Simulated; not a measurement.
# Cu2S4, r2SCAN +U: a self-consistent calculation at fixed positions

Program: an electronic-structure code (development build), plane waves with its own PAW datasets. The cell is a known structure type with other elements put in, at an estimated volume. It was generated, and needn't be a real material.

## Input

Lengths are in Å, energies in eV and positions fractional. Keys for the starting density, mixing and convergence are left out.

```yaml
crystal:
  lattice:
    - [3.38709929, 0.0, 0.0]
    - [0.0, 4.53918645, 0.0]
    - [0.0, 0.0, 5.4146208]
  atoms:
    - { symbol: Cu, position: [0.0, 0.0, 0.0] }
    - { symbol: Cu, position: [0.5, 0.5, 0.5] }
    - { symbol: S, position: [0.0, 0.21, 0.37] }
    - { symbol: S, position: [0.5, 0.29, 0.87] }
    - { symbol: S, position: [0.0, 0.79, 0.63] }
    - { symbol: S, position: [0.5, 0.71, 0.13] }
kpoints:
  mp_grid: { grid: [5, 4, 4], shift: [0.0, 0.0, 0.0] }
magnetization:
  spin_polarized: false
scf:
  occupations: { method: fermi_dirac, width: 0.0492 }
hamiltonian:
  pseudopotentials: { kind: paw }
  xc: r2scan
  hubbard:
    projectors: all-electron-ortho-atomic
    sites: [{ species: Cu, l: d, u_eff: 6.9 }]
basis:
  ecutwfc: 500
```

## Result

- Free energy: -16882.1102 eV per cell, -2813.6850 eV per atom (its zero depends on the PAW datasets)
- Energy extrapolated to zero smearing: -16882.0966 eV per cell
- Valence electrons: 62
- k-points at the start of the run: 27
- Spin: not polarised

Electrons near each atom are the smooth valence density's integral over a sphere (radii in Å: Cu 1.40, S 1.32). The spheres may overlap, only waves up to 11 Å⁻¹ are summed, and the values aren't ionic charges.

| Atom | Electrons |
|---|---|
| Cu 1 | 19.50 |
| Cu 2 | 19.50 |
| S 3 | 5.43 |
| S 4 | 5.43 |
| S 5 | 5.43 |
| S 6 | 5.43 |

Eigenvalues of the Hubbard occupation matrices (for one spin):

- Cu 1 3d: 0.94 0.95 0.98 0.99 0.99
- Cu 2 3d: 0.94 0.95 0.98 0.99 0.99

Long-wave Fourier components of the smooth valence density, as the integral over the cell of the density times exp(-iG·r), in electrons:

| h k l | d, Å | Re | Im |
|---|---|---|---|
| 0 1 1 | 3.479 | 28.9 | 0.00 |
| 0 1 -1 | 3.479 | 28.9 | 0.00 |
| 1 0 1 | 2.872 | 22.3 | 0.00 |
| 1 0 -1 | 2.872 | 22.3 | 0.00 |
| 1 1 0 | 2.715 | 30.0 | 0.00 |
| 1 -1 0 | 2.715 | 30.0 | 0.00 |
| 0 0 2 | 2.707 | 27.3 | 0.00 |
| 1 1 1 | 2.427 | -4.49 | 0.00 |
| 1 1 -1 | 2.427 | 4.49 | 0.00 |
| 1 -1 1 | 2.427 | 4.49 | 0.00 |
| 1 -1 -1 | 2.427 | -4.49 | 0.00 |
| 0 1 2 | 2.325 | 5.65 | 0.00 |
| 0 1 -2 | 2.325 | -5.65 | 0.00 |
| 0 2 0 | 2.270 | 20.1 | 0.00 |

This state isn't known to be the ground state.
